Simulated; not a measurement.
# La2Ca2As2O2, r2SCAN: a self-consistent calculation at fixed positions

Program: an electronic-structure code (development build), plane waves with its own PAW datasets. The cell is a known structure type with other elements put in, at an estimated volume. It was generated, and needn't be a real material.

## Input

Lengths are in Å, energies in eV and positions fractional. Keys for the starting density, mixing and convergence are left out.

```yaml
crystal:
  lattice:
    - [4.304814, 0.0, 0.0]
    - [0.0, 4.304814, 0.0]
    - [0.0, 0.0, 9.572491]
  atoms:
    - { symbol: La, position: [0.25, 0.25, 0.1365] }
    - { symbol: La, position: [0.75, 0.75, 0.8635] }
    - { symbol: Ca, position: [0.75, 0.25, 0.5] }
    - { symbol: Ca, position: [0.25, 0.75, 0.5] }
    - { symbol: As, position: [0.25, 0.25, 0.6625] }
    - { symbol: As, position: [0.75, 0.75, 0.3375] }
    - { symbol: O, position: [0.75, 0.25, 0.0] }
    - { symbol: O, position: [0.25, 0.75, 0.0] }
kpoints:
  mp_grid: { grid: [4, 4, 2], shift: [0.0, 0.0, 0.0] }
magnetization:
  spin_polarized: false
scf:
  occupations: { method: gaussian, width: 0.1418 }
  lower_state_search: "off"
hamiltonian:
  pseudopotentials: { kind: paw }
  xc: r2scan
basis:
  ecutwfc: 500
```

## Result

- Free energy: -27050.2823 eV per cell, -3381.2853 eV per atom (its zero depends on the PAW datasets)
- Energy extrapolated to zero smearing: -27050.2823 eV per cell
- Valence electrons: 84
- k-points at the start of the run: 12
- Spin: not polarised

Electrons near each atom are the smooth valence density's integral over a sphere (radii in Å: La 1.40, Ca 1.40, As 1.40, O 0.95). The spheres may overlap, only waves up to 11 Å⁻¹ are summed, and the values aren't ionic charges.

| Atom | Electrons |
|---|---|
| La 1 | 8.07 |
| La 2 | 8.07 |
| Ca 3 | 8.85 |
| Ca 4 | 8.85 |
| As 5 | 14.38 |
| As 6 | 14.38 |
| O 7 | 5.64 |
| O 8 | 5.64 |

Long-wave Fourier components of the smooth valence density, as its integral over the cell times exp(-iG·r), in electrons:

| h k l | d, Å | Re | Im |
|---|---|---|---|
| 0 0 1 | 9.572 | -9.01 | 0.00 |
| 0 0 2 | 4.786 | 12.8 | 0.00 |
| 0 1 1 | 3.926 | 11.6 | 0.00 |
| 0 1 -1 | 3.926 | -11.6 | 0.00 |
| 1 0 1 | 3.926 | 11.6 | 0.00 |
| 1 0 -1 | 3.926 | -11.6 | 0.00 |
| 0 1 2 | 3.201 | -27.9 | 0.00 |
| 0 1 -2 | 3.201 | 27.9 | 0.00 |
| 1 0 2 | 3.201 | -27.9 | 0.00 |
| 1 0 -2 | 3.201 | 27.9 | 0.00 |
| 0 0 3 | 3.191 | 11.4 | 0.00 |
| 1 1 0 | 3.044 | -7.91 | 0.00 |
| 1 -1 0 | 3.044 | 7.91 | 0.00 |
| 1 1 1 | 2.901 | 3.46 | 0.00 |

This state isn't known to be the ground state.
